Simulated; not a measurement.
# Hg3Ru3Ba3, a composed functional: a self-consistent calculation at fixed positions

Program: an electronic-structure code (development build), plane waves with its own PAW datasets. The cell is a known structure type with other elements put in, then strained and with its atoms displaced. It was generated, and needn't be a real material.

## Input

Lengths are in Å, energies in eV and positions fractional. Keys for the starting density, mixing and convergence are left out.

```yaml
crystal:
  lattice:
    - [7.893854, -0.001427, -0.013758]
    - [-3.948163, 6.789891, -0.019795]
    - [-0.007631, -0.017084, 4.355151]
  atoms:
    - { symbol: Hg, position: [0.602508, 0.00906, 0.500156] }
    - { symbol: Hg, position: [0.41165, 0.40916, 0.473998] }
    - { symbol: Hg, position: [0.996728, 0.586835, 0.52066] }
    - { symbol: Ru, position: [0.258282, 0.995738, 0.992853] }
    - { symbol: Ru, position: [0.749448, 0.737682, 0.973639] }
    - { symbol: Ru, position: [0.006808, 0.255438, 0.036856] }
    - { symbol: Ba, position: [0.998537, 0.994708, 0.483369] }
    - { symbol: Ba, position: [0.334647, 0.658215, 0.980141] }
    - { symbol: Ba, position: [0.677042, 0.334359, 0.998408] }
kpoints:
  mp_grid: { grid: [3, 3, 4], shift: [0.0, 0.5, 0.5] }
magnetization:
  spin_polarized: false
scf:
  occupations: { method: fermi_dirac, width: 0.119 }
  lower_state_search: "off"
hamiltonian:
  pseudopotentials: { kind: paw }
  xc:
    exchange: { pbe: { weight: 1.0, kappa: 0.789, mu: 0.1461 } }
    correlation: lda
basis:
  ecutwfc: 420
```

## Result

- Free energy: -76790.2538 eV per cell, -8532.2504 eV per atom (its zero depends on the PAW datasets)
- Energy extrapolated to zero smearing: -76789.9797 eV per cell
- Valence electrons: 138
- k-points at the start of the run: 18
- Spin: not polarised

Electrons near each atom are the smooth valence density's integral over a sphere (radii in Å: Hg 1.40, Ru 1.40, Ba 1.40). The spheres may overlap, only waves up to 11 Å⁻¹ are summed, and the values aren't ionic charges.

| Atom | Electrons |
|---|---|
| Hg 1 | 18.63 |
| Hg 2 | 18.63 |
| Hg 3 | 18.64 |
| Ru 4 | 14.91 |
| Ru 5 | 14.95 |
| Ru 6 | 14.96 |
| Ba 7 | 7.62 |
| Ba 8 | 7.55 |
| Ba 9 | 7.56 |

Long-wave Fourier components of the smooth valence density, as its integral over the cell times exp(-iG·r), in electrons:

| h k l | d, Å | Re | Im |
|---|---|---|---|
| 1 -1 0 | 6.825 | 1.28 | -0.71 |
| 1 0 0 | 6.823 | 2.37 | 1.45 |
| 0 1 0 | 6.789 | -0.12 | -1.00 |
| 0 0 1 | 4.355 | -4.15 | -0.58 |
| 2 -1 0 | 3.947 | -15.4 | -5.99 |
| 1 -2 0 | 3.927 | -18.5 | 4.36 |
| 1 1 0 | 3.926 | -15.8 | 6.17 |
| 1 0 -1 | 3.683 | 12.9 | -2.28 |
| 0 1 -1 | 3.679 | 17.5 | 1.21 |
| 1 -1 1 | 3.673 | 14.6 | -3.73 |
| 1 -1 -1 | 3.670 | 7.11 | 2.09 |
| 1 0 1 | 3.659 | 8.30 | -1.53 |
| 0 1 1 | 3.653 | 3.08 | 1.23 |
| 2 -2 0 | 3.413 | 14.3 | -0.07 |

This state isn't known to be the ground state.
